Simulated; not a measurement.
# Sc4Pt6Si4, PBE: a self-consistent calculation at fixed positions

Program: an electronic-structure code (development build), plane waves with its own PAW datasets. The cell is a slab in vacuum. It was generated, and needn't be a real material.

## Input

Lengths are in Å, energies in eV and positions fractional. Keys for the starting density, mixing and convergence are left out.

```yaml
crystal:
  lattice:
    - [8.621209, 0.0, 0.0]
    - [-0.384733, 10.222664, 0.0]
    - [0.0, 0.0, 13.609137]
  atoms:
    - { symbol: Sc, position: [0.179544, 0.294986, 0.050552] }
    - { symbol: Sc, position: [0.818102, 0.39, 0.13165] }
    - { symbol: Sc, position: [0.309825, 0.806668, 0.051625] }
    - { symbol: Sc, position: [0.661991, 0.865436, 0.118748] }
    - { symbol: Pt, position: [0.400172, 0.07878, 0.067112] }
    - { symbol: Pt, position: [0.594588, 0.632921, 0.114099] }
    - { symbol: Pt, position: [0.097095, 0.557586, 0.062356] }
    - { symbol: Pt, position: [0.918487, 0.116488, 0.103564] }
    - { symbol: Pt, position: [0.962856, 0.834666, 0.10295] }
    - { symbol: Pt, position: [0.484282, 0.368291, 0.088761] }
    - { symbol: Si, position: [0.146083, 0.034203, 0.021873] }
    - { symbol: Si, position: [0.855349, 0.684242, 0.157403] }
    - { symbol: Si, position: [0.377332, 0.511221, 0.025335] }
    - { symbol: Si, position: [0.645828, 0.161345, 0.160166] }
kpoints:
  mp_grid: { grid: [2, 2, 1], shift: [0.5, 0.0, 0.0] }
magnetization:
  spin_polarized: false
scf:
  occupations: { method: fermi_dirac }
  lower_state_search: "off"
hamiltonian:
  pseudopotentials: { kind: paw }
  xc: pbe
basis:
  ecutwfc: 420
```

## Result

- Free energy: -86220.7659 eV per cell, -6158.6261 eV per atom (its zero depends on the PAW datasets)
- Energy extrapolated to zero smearing: -86220.5824 eV per cell
- Valence electrons: 168
- k-points at the start of the run: 2
- Spin: not polarised

Electrons near each atom are the smooth valence density's integral over a sphere (radii in Å: Sc 1.40, Pt 1.40, Si 1.40). The spheres may overlap, only waves up to 11 Å⁻¹ are summed, and the values aren't ionic charges.

| Atom | Electrons |
|---|---|
| Sc 1 | 9.43 |
| Sc 2 | 9.29 |
| Sc 3 | 9.29 |
| Sc 4 | 9.63 |
| Pt 5 | 16.93 |
| Pt 6 | 17.05 |
| Pt 7 | 16.81 |
| Pt 8 | 16.88 |
| Pt 9 | 17.28 |
| Pt 10 | 17.24 |
| Si 11 | 3.47 |
| Si 12 | 4.60 |
| Si 13 | 4.32 |
| Si 14 | 3.14 |

Long-wave Fourier components of the smooth valence density, as its integral over the cell times exp(-iG·r), in electrons:

| h k l | d, Å | Re | Im |
|---|---|---|---|
| 0 0 1 | 13.609 | 135 | -84.9 |
| 0 1 0 | 10.223 | -2.55 | 1.90 |
| 1 0 0 | 8.615 | -0.30 | -0.02 |
| 0 1 1 | 8.174 | 1.07 | 1.54 |
| 0 1 -1 | 8.174 | -5.00 | -0.94 |
| 1 0 1 | 7.279 | 14.2 | -9.13 |
| 1 0 -1 | 7.279 | -15.0 | -9.19 |
| 0 0 2 | 6.805 | 59.0 | -123 |
| 1 -1 0 | 6.713 | 16.4 | -5.34 |
| 1 1 0 | 6.469 | 0.07 | 7.84 |
| 1 -1 1 | 6.021 | 8.98 | -16.2 |
| 1 -1 -1 | 6.021 | 13.9 | 7.48 |
| 1 1 1 | 5.843 | 0.84 | 4.61 |
| 1 1 -1 | 5.843 | -4.16 | 10.4 |

This state isn't known to be the ground state.
